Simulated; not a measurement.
# Ga2Te4Si2, a composed functional: a self-consistent calculation at fixed positions

Program: an electronic-structure code (development build), plane waves with its own PAW datasets. The cell is a known structure type with other elements put in, at an estimated volume, with no exact symmetry. It was generated, and needn't be a real material.

## Input

Lengths are in Å, energies in eV and positions fractional. Keys for the starting density, mixing and convergence are left out.

```yaml
crystal:
  lattice:
    - [0.00252462, -0.14144823, 6.71479027]
    - [4.11514831, -4.20229353, 3.44578152]
    - [4.02458221, 4.11425104, -3.44268189]
  atoms:
    - { symbol: Ga, position: [0.728233, 0.477783, 0.48129] }
    - { symbol: Ga, position: [0.265055, 0.506492, 0.517578] }
    - { symbol: Te, position: [0.666662, 0.503444, 0.832448] }
    - { symbol: Te, position: [0.158719, 0.178794, 0.506756] }
    - { symbol: Te, position: [0.293754, 0.502967, 0.133678] }
    - { symbol: Te, position: [0.850393, 0.797989, 0.512225] }
    - { symbol: Si, position: [0.308502, 0.965256, 0.035269] }
    - { symbol: Si, position: [0.749594, 0.988161, 0.957748] }
kpoints:
  mp_grid: { grid: [4, 3, 3], shift: [0.0, 0.0, 0.0] }
magnetization:
  spin_polarized: false
scf:
  occupations: { method: gaussian, width: 0.0273 }
  lower_state_search: "off"
hamiltonian:
  pseudopotentials: { kind: paw }
  xc: { exchange: pbe, correlation: lyp }
basis:
  ecutwfc: 420
```

## Result

- Free energy: -36739.7816 eV per cell, -4592.4727 eV per atom (its zero depends on the PAW datasets)
- Energy extrapolated to zero smearing: -36739.7806 eV per cell
- Valence electrons: 98
- k-points at the start of the run: 19
- Spin: not polarised

Electrons near each atom are the smooth valence density's integral over a sphere (radii in Å: Ga 1.40, Te 1.40, Si 1.40). The spheres may overlap, only waves up to 11 Å⁻¹ are summed, and the values aren't ionic charges.

| Atom | Electrons |
|---|---|
| Ga 1 | 12.30 |
| Ga 2 | 12.38 |
| Te 3 | 14.24 |
| Te 4 | 14.21 |
| Te 5 | 14.14 |
| Te 6 | 14.23 |
| Si 7 | 2.62 |
| Si 8 | 2.61 |

Long-wave Fourier components of the smooth valence density, as its integral over the cell times exp(-iG·r), in electrons:

| h k l | d, Å | Re | Im |
|---|---|---|---|
| 0 1 0 | 5.828 | -34.7 | 0.92 |
| 0 0 1 | 5.704 | -28.8 | 3.30 |
| 1 1 -1 | 5.296 | -0.09 | 1.44 |
| 1 1 0 | 5.178 | -0.56 | 0.73 |
| 1 0 -1 | 5.177 | -0.51 | -0.24 |
| 1 0 0 | 5.081 | 1.22 | -1.58 |
| 0 1 -1 | 4.084 | 2.76 | 2.03 |
| 0 1 1 | 4.069 | 1.51 | 0.39 |
| 2 1 -1 | 3.355 | 19.8 | 3.02 |
| 1 2 -1 | 3.281 | 33.9 | 3.66 |
| 1 2 0 | 3.249 | -32.8 | -3.59 |
| 1 1 -2 | 3.236 | -31.0 | 0.14 |
| 1 0 -2 | 3.205 | 33.2 | -0.90 |
| 1 -1 -1 | 3.197 | -28.1 | 0.36 |

This state isn't known to be the ground state.
